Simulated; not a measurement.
# F6VHf, PBE: a self-consistent calculation at fixed positions

Program: an electronic-structure code (development build), plane waves with its own PAW datasets. The cell is strained, with displaced atoms. It was generated, and needn't be a real material.

## Input

Lengths are in Å, energies in eV and positions fractional. Keys for the starting density, mixing and convergence are left out.

```yaml
crystal:
  lattice:
    - [0.011938, 4.077482, 4.02811]
    - [4.078695, -0.003581, 4.04363]
    - [4.094798, 4.109105, -0.019684]
  atoms:
    - { symbol: F, position: [0.249375, 0.250127, 0.757344] }
    - { symbol: F, position: [0.74108, 0.763934, 0.272101] }
    - { symbol: F, position: [0.739621, 0.274737, 0.214707] }
    - { symbol: F, position: [0.253251, 0.760234, 0.755043] }
    - { symbol: F, position: [0.24489, 0.766539, 0.237563] }
    - { symbol: F, position: [0.750209, 0.244822, 0.758442] }
    - { symbol: V, position: [0.475192, 0.513735, 0.518687] }
    - { symbol: Hf, position: [0.009021, 0.99918, 0.990192] }
kpoints:
  mp_grid: { grid: [4, 4, 4], shift: [0.0, 0.0, 0.0] }
magnetization:
  spin_polarized: false
scf:
  occupations: { method: tetrahedron }
  lower_state_search: "off"
hamiltonian:
  pseudopotentials: { kind: paw }
  xc: pbe
basis:
  ecutwfc: 420
```

## Result

- Free energy: -23491.5591 eV per cell, -2936.4449 eV per atom (its zero depends on the PAW datasets)
- Valence electrons: 81
- k-points at the start of the run: 36
- Spin: not polarised

Electrons near each atom are the smooth valence density's integral over a sphere (radii in Å: F 0.96, V 1.40, Hf 1.40). The spheres may overlap, only waves up to 11 Å⁻¹ are summed, and the values aren't ionic charges.

| Atom | Electrons |
|---|---|
| F 1 | 6.77 |
| F 2 | 6.74 |
| F 3 | 6.73 |
| F 4 | 6.80 |
| F 5 | 6.76 |
| F 6 | 6.75 |
| V 7 | 12.22 |
| Hf 8 | 24.57 |

Long-wave Fourier components of the smooth valence density, as its integral over the cell times exp(-iG·r), in electrons:

| h k l | d, Å | Re | Im |
|---|---|---|---|
| 0 0 1 | 4.730 | 12.8 | 2.67 |
| 0 1 0 | 4.705 | 11.7 | 0.96 |
| 1 1 1 | 4.699 | 13.5 | 0.60 |
| 1 0 0 | 4.681 | 10.3 | -2.73 |
| 1 0 1 | 4.095 | 42.1 | 0.80 |
| 0 1 1 | 4.081 | 42.0 | -2.45 |
| 1 1 0 | 4.046 | 42.1 | -1.52 |
| 1 1 2 | 2.901 | 14.3 | -3.39 |
| 0 1 -1 | 2.890 | 14.0 | -2.86 |
| 1 -1 0 | 2.881 | 14.0 | -0.26 |
| 1 0 -1 | 2.874 | 13.9 | -0.30 |
| 1 2 1 | 2.872 | 14.4 | 1.41 |
| 2 1 1 | 2.866 | 14.0 | 1.15 |
| 1 0 2 | 2.477 | 8.58 | 2.24 |

This state isn't known to be the ground state.
